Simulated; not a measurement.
# Li4C4N4YbCoGa5, PBE: a self-consistent calculation at fixed positions

Program: an electronic-structure code (development build), plane waves with its own PAW datasets. The cell is a stack of two films. It was generated, and needn't be a real material.

## Input

Lengths are in Å, energies in eV and positions fractional. Keys for the starting density, mixing and convergence are left out.

```yaml
crystal:
  lattice:
    - [3.971366, -0.039105, 0.02694]
    - [0.065408, -6.830063, 0.078215]
    - [0.088284, -0.153244, 13.145701]
  atoms:
    - { symbol: Li, position: [0.880653, 0.132969, 0.233264] }
    - { symbol: Li, position: [0.407456, 0.069658, 0.389485] }
    - { symbol: Li, position: [0.377431, 0.627869, 0.07868] }
    - { symbol: Li, position: [0.898105, 0.574199, 0.544886] }
    - { symbol: C, position: [0.885368, 0.345565, 0.120317] }
    - { symbol: C, position: [0.389385, 0.866229, 0.503174] }
    - { symbol: C, position: [0.388236, 0.845143, 0.192432] }
    - { symbol: C, position: [0.885424, 0.36289, 0.431878] }
    - { symbol: "N", position: [0.878688, 0.465314, 0.058611] }
    - { symbol: "N", position: [0.402288, 0.735225, 0.568818] }
    - { symbol: "N", position: [0.381696, 0.960543, 0.253234] }
    - { symbol: "N", position: [0.901748, 0.245071, 0.369239] }
    - { symbol: Yb, position: [0.541443, 0.992767, 0.895093] }
    - { symbol: Co, position: [0.556465, 0.495572, 0.895881] }
    - { symbol: Ga, position: [0.067912, 0.994611, 0.722961] }
    - { symbol: Ga, position: [0.053384, 0.306072, 0.895658] }
    - { symbol: Ga, position: [0.559382, 0.309712, 0.725128] }
    - { symbol: Ga, position: [0.059511, 0.689079, 0.898821] }
    - { symbol: Ga, position: [0.579545, 0.690332, 0.721053] }
kpoints:
  mp_grid: { grid: [5, 3, 2], shift: [0.5, 0.5, 0.5] }
magnetization:
  spin_polarized: false
scf:
  occupations: { method: fermi_dirac }
  lower_state_search: "off"
hamiltonian:
  pseudopotentials: { kind: paw }
  xc: pbe
basis:
  ecutwfc: 420
```

## Result

- Free energy: -41194.6436 eV per cell, -2168.1391 eV per atom (its zero depends on the PAW datasets)
- Energy extrapolated to zero smearing: -41194.5274 eV per cell
- Valence electrons: 154
- k-points at the start of the run: 15
- Spin: not polarised

Electrons near each atom are the smooth valence density's integral over a sphere (radii in Å: Li 1.40, C 1.06, N 1.02, Yb 1.40, Co 1.39, Ga 1.40). The spheres may overlap, only waves up to 11 Å⁻¹ are summed, and the values aren't ionic charges.

| Atom | Electrons |
|---|---|
| Li 1 | 3.04 |
| Li 2 | 3.06 |
| Li 3 | 2.78 |
| Li 4 | 2.73 |
| C 5 | 4.65 |
| C 6 | 4.28 |
| C 7 | 4.64 |
| C 8 | 4.51 |
| N 9 | 5.40 |
| N 10 | 5.24 |
| N 11 | 5.44 |
| N 12 | 5.36 |
| Yb 13 | 22.07 |
| Co 14 | 16.83 |
| Ga 15 | 11.77 |
| Ga 16 | 12.17 |
| Ga 17 | 11.84 |
| Ga 18 | 12.19 |
| Ga 19 | 11.97 |

Long-wave Fourier components of the smooth valence density, as its integral over the cell times exp(-iG·r), in electrons:

| h k l | d, Å | Re | Im |
|---|---|---|---|
| 0 0 1 | 13.142 | 36.9 | 56.0 |
| 0 1 0 | 6.828 | 0.14 | 0.85 |
| 0 0 2 | 6.571 | -11.1 | 40.9 |
| 0 1 1 | 6.117 | -16.0 | -5.82 |
| 0 1 -1 | 6.003 | -1.42 | 2.07 |
| 0 1 2 | 4.790 | -5.13 | 6.65 |
| 0 1 -2 | 4.681 | -26.3 | 0.59 |
| 0 0 3 | 4.381 | -10.9 | 21.4 |
| 1 0 0 | 3.971 | -21.6 | 7.27 |
| 1 0 1 | 3.815 | -9.82 | -14.4 |
| 1 0 -1 | 3.787 | 0.31 | 21.5 |
| 0 1 3 | 3.726 | -11.2 | -0.54 |
| 0 1 -3 | 3.649 | 12.1 | -10.4 |
| 1 1 0 | 3.461 | 4.83 | -28.2 |

This state isn't known to be the ground state.
